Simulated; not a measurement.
# F6Ti2, a composed functional: a self-consistent calculation at fixed positions

Program: an electronic-structure code (development build), plane waves with its own PAW datasets. The cell matches entry 1540115 of the Crystallography Open Database, at 1.046 times its volume per atom.

## Input

Lengths are in Å, energies in eV and positions fractional. Keys for the starting density, mixing and convergence are left out.

```yaml
crystal:
  lattice:
    - [5.516566, 0.0, 0.0]
    - [-2.758283, 4.777488, 0.0]
    - [-2.758283, 1.592493, 4.616635]
  atoms:
    - { symbol: F, position: [0.8103, 0.75, 0.75] }
    - { symbol: F, position: [0.25, 0.3103, 0.75] }
    - { symbol: F, position: [0.6897, 0.1897, 0.75] }
    - { symbol: F, position: [0.1897, 0.25, 0.25] }
    - { symbol: F, position: [0.75, 0.6897, 0.25] }
    - { symbol: F, position: [0.3103, 0.8103, 0.25] }
    - { symbol: Ti, position: [0.0, 0.0, 0.0] }
    - { symbol: Ti, position: [0.5, 0.5, 0.5] }
kpoints:
  mp_grid: { grid: [4, 4, 4], shift: [0.0, 0.0, 0.0] }
magnetization:
  spin_polarized: false
scf:
  occupations: { method: fermi_dirac, width: 0.0898 }
  lower_state_search: "off"
hamiltonian:
  pseudopotentials: { kind: paw }
  xc: { exchange: rpw86, correlation: pbe }
basis:
  ecutwfc: 420
```

## Result

- Free energy: -9943.3401 eV per cell, -1242.9175 eV per atom (its zero depends on the PAW datasets)
- Energy extrapolated to zero smearing: -9943.2392 eV per cell
- Valence electrons: 66
- k-points at the start of the run: 13
- Spin: not polarised

Electrons near each atom are the smooth valence density's integral over a sphere (radii in Å: F 0.96, Ti 1.40). The spheres may overlap, only waves up to 11 Å⁻¹ are summed, and the values aren't ionic charges.

| Atom | Electrons |
|---|---|
| F 1 | 6.73 |
| F 2 | 6.73 |
| F 3 | 6.73 |
| F 4 | 6.73 |
| F 5 | 6.73 |
| F 6 | 6.73 |
| Ti 7 | 11.34 |
| Ti 8 | 11.34 |

Long-wave Fourier components of the smooth valence density, as its integral over the cell times exp(-iG·r), in electrons:

| h k l | d, Å | Re | Im |
|---|---|---|---|
| 0 1 1 | 3.932 | 27.4 | 0.00 |
| 1 0 -1 | 3.932 | 27.4 | 0.00 |
| 1 -1 0 | 3.932 | 27.4 | 0.00 |
| 0 1 -1 | 2.804 | 4.54 | 0.00 |
| 1 0 1 | 2.804 | 4.54 | 0.00 |
| 1 -1 -2 | 2.804 | 4.54 | 0.00 |
| 1 1 0 | 2.758 | 1.63 | 0.00 |
| 1 -2 -1 | 2.758 | 1.63 | 0.00 |
| 2 -1 -1 | 2.758 | 1.63 | 0.00 |
| 1 1 -1 | 2.368 | 13.4 | 0.00 |
| 1 1 1 | 2.368 | -13.4 | 0.00 |
| 1 -2 0 | 2.368 | -13.4 | 0.00 |
| 1 -2 -2 | 2.368 | 13.4 | 0.00 |
| 2 -1 0 | 2.368 | 13.4 | 0.00 |

This state isn't known to be the ground state.
